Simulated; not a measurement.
# Au2Pb4, r2SCAN: a self-consistent calculation at fixed positions

Program: an electronic-structure code (development build), plane waves with its own PAW datasets. The cell is strained, with displaced atoms. It was generated, and needn't be a real material.

## Input

Lengths are in Å, energies in eV and positions fractional. Keys for the starting density, mixing and convergence are left out.

```yaml
crystal:
  lattice:
    - [0.001316, -0.007225, 5.632744]
    - [3.647598, -3.644137, 2.821904]
    - [3.659554, 3.657409, -2.820199]
  atoms:
    - { symbol: Au, position: [0.216269, 0.052282, 0.990755] }
    - { symbol: Au, position: [0.765463, 0.019398, 0.043879] }
    - { symbol: Pb, position: [0.664701, 0.493836, 0.840607] }
    - { symbol: Pb, position: [0.218519, 0.149334, 0.518742] }
    - { symbol: Pb, position: [0.325537, 0.494121, 0.121998] }
    - { symbol: Pb, position: [0.906577, 0.793588, 0.5135] }
kpoints:
  mp_grid: { grid: [4, 4, 4], shift: [0.5, 0.5, 0.0] }
magnetization:
  spin_polarized: false
scf:
  occupations: { method: cold, width: 0.0712 }
  lower_state_search: "off"
hamiltonian:
  pseudopotentials: { kind: paw }
  xc: r2scan
basis:
  ecutwfc: 500
```

## Result

- Free energy: -74010.2423 eV per cell, -12335.0404 eV per atom (its zero depends on the PAW datasets)
- Energy extrapolated to zero smearing: -74010.2423 eV per cell
- Valence electrons: 94
- k-points at the start of the run: 32
- Spin: not polarised

Electrons near each atom are the smooth valence density's integral over a sphere (radii in Å: Au 1.40, Pb 1.40). The spheres may overlap, only waves up to 11 Å⁻¹ are summed, and the values aren't ionic charges.

| Atom | Electrons |
|---|---|
| Au 1 | 17.95 |
| Au 2 | 17.93 |
| Pb 3 | 12.05 |
| Pb 4 | 12.03 |
| Pb 5 | 12.07 |
| Pb 6 | 12.00 |

Long-wave Fourier components of the smooth valence density, as its integral over the cell times exp(-iG·r), in electrons:

| h k l | d, Å | Re | Im |
|---|---|---|---|
| 0 0 1 | 5.172 | 23.3 | 0.43 |
| 0 1 0 | 5.153 | 18.5 | -6.20 |
| 1 1 -1 | 4.464 | -1.10 | -0.53 |
| 1 1 0 | 4.462 | 1.37 | 2.60 |
| 1 0 -1 | 4.460 | -3.99 | 2.63 |
| 1 0 0 | 4.453 | 5.25 | -4.38 |
| 0 1 1 | 3.654 | 6.97 | -11.2 |
| 0 1 -1 | 3.647 | 7.01 | -4.37 |
| 1 0 -2 | 2.830 | 17.3 | -5.33 |
| 1 1 -2 | 2.829 | -26.1 | 1.96 |
| 1 1 1 | 2.828 | 25.1 | -1.02 |
| 1 2 0 | 2.825 | -21.8 | 0.22 |
| 1 0 1 | 2.824 | -13.3 | 1.23 |
| 1 2 -1 | 2.824 | 14.4 | 2.22 |

This state isn't known to be the ground state.
